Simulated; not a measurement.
# Ga5Mg6La, r2SCAN: a self-consistent calculation at fixed positions

Program: an electronic-structure code (development build), plane waves with its own PAW datasets. The system is an isolated atom, molecule or cluster in a periodic box.

## Input

Lengths are in Å, energies in eV and positions fractional. Keys for the starting density, mixing and convergence are left out.

```yaml
crystal:
  lattice:
    - [12.448687, 0.0, 0.0]
    - [0.0, 12.553036, 0.0]
    - [0.0, 0.0, 12.338347]
  atoms:
    - { symbol: Ga, position: [0.336482328, 0.303705398, 0.417015834] }
    - { symbol: Ga, position: [0.301936039, 0.52889563, 0.685005701] }
    - { symbol: Mg, position: [0.299966081, 0.670486343, 0.498448206] }
    - { symbol: Mg, position: [0.322215359, 0.297472572, 0.657007892] }
    - { symbol: Mg, position: [0.323434993, 0.512101802, 0.30264863] }
    - { symbol: Ga, position: [0.700033919, 0.332203527, 0.427722244] }
    - { symbol: Ga, position: [0.670250214, 0.553711131, 0.69735137] }
    - { symbol: Ga, position: [0.494920547, 0.661620265, 0.362905781] }
    - { symbol: Mg, position: [0.670263853, 0.702527428, 0.515085406] }
    - { symbol: Mg, position: [0.690429386, 0.325070381, 0.670498211] }
    - { symbol: Mg, position: [0.692216891, 0.537886414, 0.32280242] }
    - { symbol: La, position: [0.502814744, 0.468354244, 0.531628944] }
kpoints:
  mp_grid: { grid: [1, 1, 1], shift: [0.0, 0.0, 0.0] }
magnetization:
  spin_polarized: false
scf:
  occupations: { method: fermi_dirac }
  lower_state_search: "off"
hamiltonian:
  pseudopotentials: { kind: paw }
  xc: r2scan
basis:
  ecutwfc: 500
```

## Result

- Free energy: -36761.2436 eV per cell, -3063.4370 eV per atom (its zero depends on the PAW datasets)
- Energy extrapolated to zero smearing: -36760.9808 eV per cell
- Valence electrons: 136
- k-points at the start of the run: 1
- Spin: not polarised

Electrons near each atom are the smooth valence density's integral over a sphere (radii in Å: Ga 1.40, Mg 1.40, La 1.40). The spheres may overlap, only waves up to 11 Å⁻¹ are summed, and the values aren't ionic charges.

| Atom | Electrons |
|---|---|
| Ga 1 | 11.64 |
| Ga 2 | 11.66 |
| Mg 3 | 8.70 |
| Mg 4 | 8.69 |
| Mg 5 | 8.70 |
| Ga 6 | 11.65 |
| Ga 7 | 11.68 |
| Ga 8 | 11.80 |
| Mg 9 | 8.70 |
| Mg 10 | 8.69 |
| Mg 11 | 8.71 |
| La 12 | 8.21 |

Long-wave Fourier components of the smooth valence density, as its integral over the cell times exp(-iG·r), in electrons:

| h k l | d, Å | Re | Im |
|---|---|---|---|
| 0 1 0 | 12.553 | -85.4 | -4.82 |
| 1 0 0 | 12.449 | -66.8 | 0.07 |
| 0 0 1 | 12.338 | -86.5 | 3.61 |
| 1 1 0 | 8.839 | 39.7 | -3.66 |
| 1 -1 0 | 8.839 | 44.9 | 2.17 |
| 0 1 1 | 8.800 | 57.5 | -0.55 |
| 0 1 -1 | 8.800 | 40.6 | 6.98 |
| 1 0 1 | 8.763 | 42.5 | 3.07 |
| 1 0 -1 | 8.763 | 45.6 | -3.33 |
| 1 1 1 | 7.186 | -32.7 | 0.86 |
| 1 1 -1 | 7.186 | -17.7 | 3.23 |
| 1 -1 1 | 7.186 | -18.7 | -0.59 |
| 1 -1 -1 | 7.186 | -35.4 | -0.91 |
| 0 2 0 | 6.277 | -0.39 | -7.12 |

This state isn't known to be the ground state.
